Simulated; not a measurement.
# B6Ni3Er2, PBE: a self-consistent calculation at fixed positions

Program: an electronic-structure code (development build), plane waves with its own PAW datasets. The cell matches entry 1511600 of the Crystallography Open Database, at 0.979 times its volume per atom.

## Input

Lengths are in Å, energies in eV and positions fractional. Keys for the starting density, mixing and convergence are left out.

```yaml
crystal:
  lattice:
    - [3.822719, 4.284861, 0.0]
    - [3.822719, -4.284861, 0.0]
    - [0.0, 0.0, -3.437022]
  atoms:
    - { symbol: B, position: [0.326, 0.326, 0.5] }
    - { symbol: B, position: [0.674, 0.674, 0.5] }
    - { symbol: Ni, position: [0.0, 0.0, 0.5] }
    - { symbol: B, position: [0.391, 0.077, 0.5] }
    - { symbol: B, position: [0.609, 0.923, 0.5] }
    - { symbol: B, position: [0.077, 0.391, 0.5] }
    - { symbol: B, position: [0.923, 0.609, 0.5] }
    - { symbol: Ni, position: [0.2246, 0.2246, 0.0] }
    - { symbol: Ni, position: [0.7754, 0.7754, 0.0] }
    - { symbol: Er, position: [0.2728, 0.7272, 0.0] }
    - { symbol: Er, position: [0.7272, 0.2728, 0.0] }
kpoints:
  mp_grid: { grid: [3, 3, 5], shift: [0.0, 0.0, 0.0] }
magnetization:
  spin_polarized: false
scf:
  occupations: { method: fermi_dirac }
  lower_state_search: "off"
hamiltonian:
  pseudopotentials: { kind: paw }
  xc: pbe
basis:
  ecutwfc: 420
```

## Result

- Free energy: -42629.9300 eV per cell, -3875.4482 eV per atom (its zero depends on the PAW datasets)
- Energy extrapolated to zero smearing: -42629.3603 eV per cell
- Valence electrons: 116
- k-points at the start of the run: 12
- Spin: not polarised

Electrons near each atom are the smooth valence density's integral over a sphere (radii in Å: B 1.15, Ni 1.38, Er 1.40). The spheres may overlap, only waves up to 11 Å⁻¹ are summed, and the values aren't ionic charges.

| Atom | Electrons |
|---|---|
| B 1 | 3.86 |
| B 2 | 3.86 |
| Ni 3 | 18.09 |
| B 4 | 3.54 |
| B 5 | 3.54 |
| B 6 | 3.54 |
| B 7 | 3.54 |
| Ni 8 | 18.61 |
| Ni 9 | 18.61 |
| Er 10 | 20.14 |
| Er 11 | 20.14 |

Long-wave Fourier components of the smooth valence density, as its integral over the cell times exp(-iG·r), in electrons:

| h k l | d, Å | Re | Im |
|---|---|---|---|
| 0 1 0 | 5.705 | 14.6 | 0.00 |
| 1 0 0 | 5.705 | 14.6 | 0.00 |
| 1 -1 0 | 4.285 | 13.8 | 0.00 |
| 1 1 0 | 3.823 | 10.1 | 0.00 |
| 0 0 1 | 3.437 | 35.7 | 0.00 |
| 0 1 1 | 2.944 | -12.3 | 0.00 |
| 0 1 -1 | 2.944 | -12.3 | 0.00 |
| 1 0 1 | 2.944 | -12.3 | 0.00 |
| 1 0 -1 | 2.944 | -12.3 | 0.00 |
| 0 2 0 | 2.853 | -38.4 | 0.00 |
| 2 0 0 | 2.853 | -38.4 | 0.00 |
| 1 -1 1 | 2.681 | -13.4 | 0.00 |
| 1 -1 -1 | 2.681 | -13.4 | 0.00 |
| 1 -2 0 | 2.676 | 26.5 | 0.00 |

This state isn't known to be the ground state.
